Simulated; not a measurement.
# Mo2Si4H, BLYP with spin-orbit coupling: a self-consistent calculation at fixed positions

Program: an electronic-structure code (development build), plane waves with its own PAW datasets. The cell is a crystal's, with a point defect. It was generated, and needn't be a real material.

## Input

Lengths are in Å, energies in eV and positions fractional. Keys for the starting density, mixing and convergence are left out.

```yaml
crystal:
  lattice:
    - [-0.132619, 6.248513, -0.056937]
    - [3.218073, -0.066309, -0.051456]
    - [1.639084, 1.563941, -4.057517]
  atoms:
    - { symbol: Mo, position: [0.003888, 0.968759, 0.012392] }
    - { symbol: Mo, position: [0.499275, 0.969674, 0.023474] }
    - { symbol: Si, position: [0.166673, 0.311725, 0.336946] }
    - { symbol: Si, position: [0.664325, 0.316658, 0.344633] }
    - { symbol: Si, position: [0.336593, 0.662465, 0.672149] }
    - { symbol: Si, position: [0.833357, 0.663943, 0.666751] }
    - { symbol: H, position: [0.871029, 0.382378, 0.436504] }
kpoints:
  mp_grid: { grid: [3, 6, 5], shift: [0.0, 0.0, 0.0] }
magnetization:
  noncollinear: true
  spin_orbit: true
scf:
  occupations: { method: fermi_dirac, width: 0.0126 }
hamiltonian:
  pseudopotentials: { kind: paw_fr }
  xc: blyp
basis:
  ecutwfc: 420
```

## Result

- Free energy: -12511.5859 eV per cell, -1787.3694 eV per atom (its zero depends on the PAW datasets)
- Energy extrapolated to zero smearing: -12511.5846 eV per cell
- Valence electrons: 45
- k-points at the start of the run: 46
- Spin: spinor wavefunctions, with every site's spin moment under 0.01 μB

Electrons near each atom are the smooth valence density's integral over a sphere (radii in Å: Mo 1.40, Si 1.40, H 0.66). The spheres may overlap, only waves up to 11 Å⁻¹ are summed, and the values aren't ionic charges.

| Atom | Electrons |
|---|---|
| Mo 1 | 13.07 |
| Mo 2 | 13.05 |
| Si 3 | 3.95 |
| Si 4 | 4.11 |
| Si 5 | 3.81 |
| Si 6 | 4.00 |
| H 7 | 0.86 |

Long-wave Fourier components of the smooth valence density, as its integral over the cell times exp(-iG·r), in electrons:

| h k l | d, Å | Re | Im |
|---|---|---|---|
| 1 0 0 | 5.783 | 0.50 | 0.28 |
| 1 0 1 | 4.103 | -0.23 | -0.48 |
| 0 0 1 | 4.016 | 15.0 | -2.41 |
| 0 1 1 | 3.018 | 13.5 | 1.78 |
| 0 1 0 | 2.952 | 12.7 | 2.38 |
| 2 0 1 | 2.928 | 13.2 | -2.53 |
| 2 0 0 | 2.891 | 13.0 | 0.33 |
| 1 -1 0 | 2.852 | -0.63 | -0.30 |
| 1 0 -1 | 2.835 | -0.43 | -1.04 |
| 1 1 1 | 2.786 | -0.30 | 0.94 |
| 1 -1 -1 | 2.578 | 0.48 | -0.81 |
| 1 1 0 | 2.451 | 0.07 | -0.71 |
| 2 -1 0 | 2.288 | 11.8 | -2.85 |
| 2 1 1 | 2.194 | 10.6 | 0.83 |

This state isn't known to be the ground state.
